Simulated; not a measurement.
# Ge4Mg2La4, revPBE: a self-consistent calculation at fixed positions

Program: an electronic-structure code (development build), plane waves with its own PAW datasets. The cell is a known structure type with other elements put in, at an estimated volume. It was generated, and needn't be a real material.

## Input

Lengths are in Å, energies in eV and positions fractional. Keys for the starting density, mixing and convergence are left out.

```yaml
crystal:
  lattice:
    - [7.433491, 0.0, 0.0]
    - [0.0, 7.433491, 0.0]
    - [0.0, 0.0, 4.366297]
  atoms:
    - { symbol: Ge, position: [0.12245, 0.62245, 0.5] }
    - { symbol: Ge, position: [0.37755, 0.12245, 0.5] }
    - { symbol: Ge, position: [0.87755, 0.37755, 0.5] }
    - { symbol: Ge, position: [0.62245, 0.87755, 0.5] }
    - { symbol: Mg, position: [0.0, 0.0, 0.5] }
    - { symbol: Mg, position: [0.5, 0.5, 0.5] }
    - { symbol: La, position: [0.17746, 0.32254, 0.0] }
    - { symbol: La, position: [0.67746, 0.17746, 0.0] }
    - { symbol: La, position: [0.82254, 0.67746, 0.0] }
    - { symbol: La, position: [0.32254, 0.82254, 0.0] }
kpoints:
  mp_grid: { grid: [3, 3, 4], shift: [0.0, 0.0, 0.0] }
magnetization:
  spin_polarized: false
scf:
  occupations: { method: fermi_dirac }
  lower_state_search: "off"
hamiltonian:
  pseudopotentials: { kind: paw }
  xc: revpbe
basis:
  ecutwfc: 420
```

## Result

- Free energy: -46082.9060 eV per cell, -4608.2906 eV per atom (its zero depends on the PAW datasets)
- Energy extrapolated to zero smearing: -46082.8360 eV per cell
- Valence electrons: 120
- k-points at the start of the run: 9
- Spin: not polarised

Electrons near each atom are the smooth valence density's integral over a sphere (radii in Å: Ge 1.40, Mg 1.40, La 1.40). The spheres may overlap, only waves up to 11 Å⁻¹ are summed, and the values aren't ionic charges.

| Atom | Electrons |
|---|---|
| Ge 1 | 13.08 |
| Ge 2 | 13.08 |
| Ge 3 | 13.08 |
| Ge 4 | 13.08 |
| Mg 5 | 8.90 |
| Mg 6 | 8.90 |
| La 7 | 8.28 |
| La 8 | 8.28 |
| La 9 | 8.28 |
| La 10 | 8.28 |

Long-wave Fourier components of the smooth valence density, as its integral over the cell times exp(-iG·r), in electrons:

| h k l | d, Å | Re | Im |
|---|---|---|---|
| 1 1 0 | 5.256 | -13.9 | 0.00 |
| 1 -1 0 | 5.256 | -13.9 | 0.00 |
| 0 0 1 | 4.366 | -36.3 | 0.00 |
| 0 2 0 | 3.717 | 3.47 | 0.00 |
| 2 0 0 | 3.717 | 3.47 | 0.00 |
| 1 1 1 | 3.359 | 2.71 | 0.00 |
| 1 1 -1 | 3.359 | 2.71 | 0.00 |
| 1 -1 1 | 3.359 | 2.71 | 0.00 |
| 1 -1 -1 | 3.359 | 2.71 | 0.00 |
| 1 2 0 | 3.324 | -15.4 | 0.00 |
| 1 -2 0 | 3.324 | 15.4 | 0.00 |
| 2 1 0 | 3.324 | 15.4 | 0.00 |
| 2 -1 0 | 3.324 | -15.4 | 0.00 |
| 0 2 1 | 2.830 | -23.6 | 0.00 |

This state isn't known to be the ground state.
